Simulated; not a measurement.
# S8Cu6Ba2, r2SCAN: a self-consistent calculation at fixed positions

Program: an electronic-structure code (development build), plane waves with its own PAW datasets. The cell is a known structure type with other elements put in, then strained and with its atoms displaced. It was generated, and needn't be a real material.

## Input

Lengths are in Å, energies in eV and positions fractional. Keys for the starting density, mixing and convergence are left out.

```yaml
crystal:
  lattice:
    - [5.729499, 0.095532, -0.051885]
    - [2.70828, -8.542054, -0.222103]
    - [0.069397, -0.160185, -7.260922]
  atoms:
    - { symbol: S, position: [0.893088, 0.765983, 0.034402] }
    - { symbol: S, position: [0.873741, 0.766353, 0.489669] }
    - { symbol: S, position: [0.652984, 0.206424, 0.018651] }
    - { symbol: S, position: [0.662803, 0.219055, 0.509173] }
    - { symbol: S, position: [0.424064, 0.613202, 0.734338] }
    - { symbol: S, position: [0.042913, 0.410863, 0.25771] }
    - { symbol: S, position: [0.288016, 0.991939, 0.734156] }
    - { symbol: S, position: [0.255897, 0.997502, 0.267522] }
    - { symbol: Cu, position: [0.12474, 0.801745, 0.757367] }
    - { symbol: Cu, position: [0.8512, 0.239332, 0.260593] }
    - { symbol: Cu, position: [0.564227, 0.992424, 0.003453] }
    - { symbol: Cu, position: [0.54425, 0.016249, 0.502724] }
    - { symbol: Ba, position: [0.101733, 0.363557, 0.73611] }
    - { symbol: Ba, position: [0.439487, 0.632678, 0.27015] }
    - { symbol: Cu, position: [0.606034, 0.775817, 0.739127] }
    - { symbol: Cu, position: [0.359858, 0.232034, 0.228901] }
kpoints:
  mp_grid: { grid: [4, 2, 3], shift: [0.0, 0.0, 0.5] }
magnetization:
  spin_polarized: false
scf:
  occupations: { method: fermi_dirac }
  lower_state_search: "off"
hamiltonian:
  pseudopotentials: { kind: paw }
  xc: r2scan
basis:
  ecutwfc: 500
```

## Result

- Free energy: -58972.5156 eV per cell, -3685.7822 eV per atom (its zero depends on the PAW datasets)
- Energy extrapolated to zero smearing: -58972.2923 eV per cell
- Valence electrons: 182
- k-points at the start of the run: 14
- Spin: not polarised

Electrons near each atom are the smooth valence density's integral over a sphere (radii in Å: S 1.32, Cu 1.40, Ba 1.40). The spheres may overlap, only waves up to 11 Å⁻¹ are summed, and the values aren't ionic charges.

| Atom | Electrons |
|---|---|
| S 1 | 5.20 |
| S 2 | 5.23 |
| S 3 | 5.51 |
| S 4 | 5.49 |
| S 5 | 5.69 |
| S 6 | 5.55 |
| S 7 | 5.49 |
| S 8 | 5.25 |
| Cu 9 | 18.91 |
| Cu 10 | 19.02 |
| Cu 11 | 18.63 |
| Cu 12 | 18.82 |
| Ba 13 | 7.25 |
| Ba 14 | 7.28 |
| Cu 15 | 19.00 |
| Cu 16 | 18.94 |

Long-wave Fourier components of the smooth valence density, as its integral over the cell times exp(-iG·r), in electrons:

| h k l | d, Å | Re | Im |
|---|---|---|---|
| 0 1 0 | 8.579 | 43.1 | -0.83 |
| 0 0 1 | 7.254 | -2.94 | -1.80 |
| 0 1 1 | 5.668 | -61.3 | 6.14 |
| 1 0 0 | 5.490 | -34.6 | 5.59 |
| 0 1 -1 | 5.420 | 63.4 | -4.73 |
| 1 1 0 | 5.375 | -29.8 | 6.94 |
| 1 1 1 | 4.388 | 1.80 | 4.55 |
| 1 0 1 | 4.387 | 5.73 | -1.02 |
| 1 0 -1 | 4.369 | -4.31 | -0.54 |
| 0 2 0 | 4.290 | -34.4 | 5.60 |
| 1 1 -1 | 4.252 | -5.10 | 4.35 |
| 1 -1 0 | 4.120 | -33.6 | 9.56 |
| 1 2 0 | 3.977 | -22.6 | 15.2 |
| 0 2 1 | 3.768 | -23.4 | 7.48 |

This state isn't known to be the ground state.
